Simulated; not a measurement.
# Ho4Zn11, PBE: a self-consistent calculation at fixed positions

Program: an electronic-structure code (development build), plane waves with its own PAW datasets. The cell is a crystal's, with a point defect. It was generated, and needn't be a real material.

## Input

Lengths are in Å, energies in eV and positions fractional. Keys for the starting density, mixing and convergence are left out.

```yaml
crystal:
  lattice:
    - [6.767805, -0.015406, 0.014219]
    - [-0.010042, 4.408577, 0.004551]
    - [0.021442, 0.010528, 10.200324]
  atoms:
    - { symbol: Ho, position: [0.285015, 0.250489, 0.336679] }
    - { symbol: Ho, position: [0.234143, 0.763657, 0.838284] }
    - { symbol: Ho, position: [0.782676, 0.267257, 0.160551] }
    - { symbol: Ho, position: [0.72423, 0.723359, 0.66461] }
    - { symbol: Zn, position: [0.903475, 0.25816, 0.854894] }
    - { symbol: Zn, position: [0.587088, 0.748894, 0.360617] }
    - { symbol: Zn, position: [0.418214, 0.254201, 0.663003] }
    - { symbol: Zn, position: [0.089811, 0.722208, 0.144117] }
    - { symbol: Zn, position: [0.212801, 0.218295, 0.054266] }
    - { symbol: Zn, position: [0.749624, 0.223456, 0.45023] }
    - { symbol: Zn, position: [0.772165, 0.780127, 0.953637] }
    - { symbol: Zn, position: [0.543366, 0.233595, 0.892311] }
    - { symbol: Zn, position: [0.954523, 0.74533, 0.40648] }
    - { symbol: Zn, position: [0.045067, 0.241744, 0.602887] }
    - { symbol: Zn, position: [0.453905, 0.758016, 0.104746] }
kpoints:
  mp_grid: { grid: [3, 4, 2], shift: [0.0, 0.0, 0.5] }
magnetization:
  spin_polarized: false
scf:
  occupations: { method: fermi_dirac }
  lower_state_search: "off"
hamiltonian:
  pseudopotentials: { kind: paw }
  xc: pbe
basis:
  ecutwfc: 420
```

## Result

- Free energy: -81780.9592 eV per cell, -5452.0639 eV per atom (its zero depends on the PAW datasets)
- Energy extrapolated to zero smearing: -81779.5334 eV per cell
- Valence electrons: 216
- k-points at the start of the run: 12
- Spin: not polarised

Electrons near each atom are the smooth valence density's integral over a sphere (radii in Å: Ho 1.40, Zn 1.40). The spheres may overlap, only waves up to 11 Å⁻¹ are summed, and the values aren't ionic charges.

| Atom | Electrons |
|---|---|
| Ho 1 | 18.90 |
| Ho 2 | 18.94 |
| Ho 3 | 18.96 |
| Ho 4 | 18.96 |
| Zn 5 | 11.37 |
| Zn 6 | 11.29 |
| Zn 7 | 11.24 |
| Zn 8 | 11.39 |
| Zn 9 | 11.37 |
| Zn 10 | 11.41 |
| Zn 11 | 11.37 |
| Zn 12 | 11.34 |
| Zn 13 | 11.23 |
| Zn 14 | 11.19 |
| Zn 15 | 11.26 |

Long-wave Fourier components of the smooth valence density, as its integral over the cell times exp(-iG·r), in electrons:

| h k l | d, Å | Re | Im |
|---|---|---|---|
| 0 0 1 | 10.200 | 11.7 | -2.18 |
| 1 0 0 | 6.768 | 2.00 | 11.7 |
| 1 0 1 | 5.650 | -5.09 | -12.7 |
| 1 0 -1 | 5.628 | 3.19 | -8.86 |
| 0 0 2 | 5.100 | -6.57 | 5.91 |
| 0 1 0 | 4.409 | 1.48 | -10.1 |
| 1 0 2 | 4.081 | 16.3 | 5.39 |
| 1 0 -2 | 4.065 | -2.63 | 14.4 |
| 0 1 1 | 4.050 | -6.02 | 9.34 |
| 0 1 -1 | 4.044 | 12.1 | 6.66 |
| 1 -1 0 | 3.702 | 6.02 | -2.10 |
| 1 1 0 | 3.686 | -9.62 | -4.55 |
| 1 -1 1 | 3.480 | -23.3 | 4.20 |
| 1 -1 -1 | 3.479 | -30.2 | -3.48 |

This state isn't known to be the ground state.
